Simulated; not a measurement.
# F2O2K, PBE: a self-consistent calculation at fixed positions

Program: an electronic-structure code (development build), plane waves with its own PAW datasets. The cell is a crystal's, with a point defect. It was generated, and needn't be a real material.

## Input

Lengths are in Å, energies in eV and positions fractional. Keys for the starting density, mixing and convergence are left out.

```yaml
crystal:
  lattice:
    - [1.30371, -4.010591, -0.001104]
    - [0.018787, 2.225318, -3.593725]
    - [5.473669, 4.024277, -0.025936]
  atoms:
    - { symbol: F, position: [0.369796, 0.624181, 0.098891] }
    - { symbol: F, position: [0.622302, 0.336364, 0.933793] }
    - { symbol: O, position: [0.088386, 0.89753, 0.283779] }
    - { symbol: O, position: [0.814736, 0.044842, 0.674131] }
    - { symbol: K, position: [0.498375, 0.500931, 0.484463] }
kpoints:
  mp_grid: { grid: [5, 5, 3], shift: [0.5, 0.0, 0.0] }
magnetization:
  spin_polarized: false
scf:
  occupations: { method: fermi_dirac }
  lower_state_search: "off"
hamiltonian:
  pseudopotentials: { kind: paw }
  xc: pbe
basis:
  ecutwfc: 420
```

## Result

- Free energy: -4274.8589 eV per cell, -854.9718 eV per atom (its zero depends on the PAW datasets)
- Energy extrapolated to zero smearing: -4274.5660 eV per cell
- Valence electrons: 35
- k-points at the start of the run: 38
- Spin: not polarised

Electrons near each atom are the smooth valence density's integral over a sphere (radii in Å: F 0.96, O 0.95, K 1.40). The spheres may overlap, only waves up to 11 Å⁻¹ are summed, and the values aren't ionic charges.

| Atom | Electrons |
|---|---|
| F 1 | 6.35 |
| F 2 | 6.33 |
| O 3 | 5.09 |
| O 4 | 5.12 |
| K 5 | 7.89 |

Long-wave Fourier components of the smooth valence density, as its integral over the cell times exp(-iG·r), in electrons:

| h k l | d, Å | Re | Im |
|---|---|---|---|
| 0 0 1 | 6.324 | 0.30 | -2.38 |
| 1 -1 -1 | 3.594 | -5.01 | 0.38 |
| 0 1 0 | 3.591 | -4.67 | 0.66 |
| 1 0 0 | 3.589 | -8.14 | 1.57 |
| 0 1 1 | 3.426 | 4.97 | 0.84 |
| 1 0 -1 | 3.410 | 7.21 | -0.11 |
| 1 -1 0 | 3.402 | 6.43 | 0.53 |
| 0 0 2 | 3.162 | 4.12 | -1.88 |
| 1 -1 -2 | 2.905 | -11.4 | -0.97 |
| 1 0 1 | 2.895 | -12.1 | -1.97 |
| 0 1 -1 | 2.888 | -10.6 | -3.00 |
| 0 1 2 | 2.645 | -7.59 | -4.37 |
| 1 0 -2 | 2.632 | -9.48 | 1.08 |
| 1 -1 1 | 2.623 | -8.10 | -3.18 |

This state isn't known to be the ground state.
